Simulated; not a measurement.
# Mg3Sb2, r2SCAN: a self-consistent calculation at fixed positions

Program: an electronic-structure code (development build), plane waves with its own PAW datasets. The cell matches entry 1539534 of the Crystallography Open Database, at 0.978 times its volume per atom.

## Input

Lengths are in Å, energies in eV and positions fractional. Keys for the starting density, mixing and convergence are left out.

```yaml
crystal:
  lattice:
    - [2.269861, 3.931511, 0.0]
    - [-2.269861, 3.931511, 0.0]
    - [0.0, 0.0, 7.176395]
  atoms:
    - { symbol: Mg, position: [0.0, 0.0, 0.0] }
    - { symbol: Sb, position: [0.3333, 0.3334, 0.235] }
    - { symbol: Sb, position: [0.6667, 0.6666, 0.765] }
    - { symbol: Mg, position: [0.3333, 0.3334, 0.63] }
    - { symbol: Mg, position: [0.6667, 0.6666, 0.37] }
kpoints:
  mp_grid: { grid: [5, 5, 3], shift: [0.0, 0.0, 0.5] }
magnetization:
  spin_polarized: false
scf:
  occupations: { method: fermi_dirac }
  lower_state_search: "off"
hamiltonian:
  pseudopotentials: { kind: paw }
  xc: r2scan
basis:
  ecutwfc: 500
```

## Result

- Free energy: -18779.8943 eV per cell, -3755.9789 eV per atom (its zero depends on the PAW datasets)
- Energy extrapolated to zero smearing: -18779.8941 eV per cell
- Valence electrons: 60
- k-points at the start of the run: 24
- Spin: not polarised

Electrons near each atom are the smooth valence density's integral over a sphere (radii in Å: Mg 1.40, Sb 1.40). The spheres may overlap, only waves up to 11 Å⁻¹ are summed, and the values aren't ionic charges.

| Atom | Electrons |
|---|---|
| Mg 1 | 8.65 |
| Sb 2 | 13.34 |
| Sb 3 | 13.34 |
| Mg 4 | 8.95 |
| Mg 5 | 8.95 |

Long-wave Fourier components of the smooth valence density, as its integral over the cell times exp(-iG·r), in electrons:

| h k l | d, Å | Re | Im |
|---|---|---|---|
| 0 0 1 | 7.176 | -0.88 | 0.00 |
| 0 1 0 | 3.932 | -11.0 | 0.00 |
| 1 0 0 | 3.932 | -10.9 | 0.00 |
| 1 1 0 | 3.932 | -10.9 | 0.00 |
| 0 0 2 | 3.588 | -13.6 | 0.00 |
| 0 1 1 | 3.448 | 3.84 | 0.00 |
| 0 1 -1 | 3.448 | 19.4 | 0.00 |
| 1 0 1 | 3.448 | 3.83 | 0.00 |
| 1 0 -1 | 3.448 | 19.4 | 0.00 |
| 1 1 1 | 3.448 | 19.4 | 0.00 |
| 1 1 -1 | 3.448 | 3.83 | 0.00 |
| 0 1 2 | 2.650 | 0.75 | 0.00 |
| 0 1 -2 | 2.650 | 28.9 | 0.00 |
| 1 0 2 | 2.650 | 0.74 | 0.00 |

This state isn't known to be the ground state.
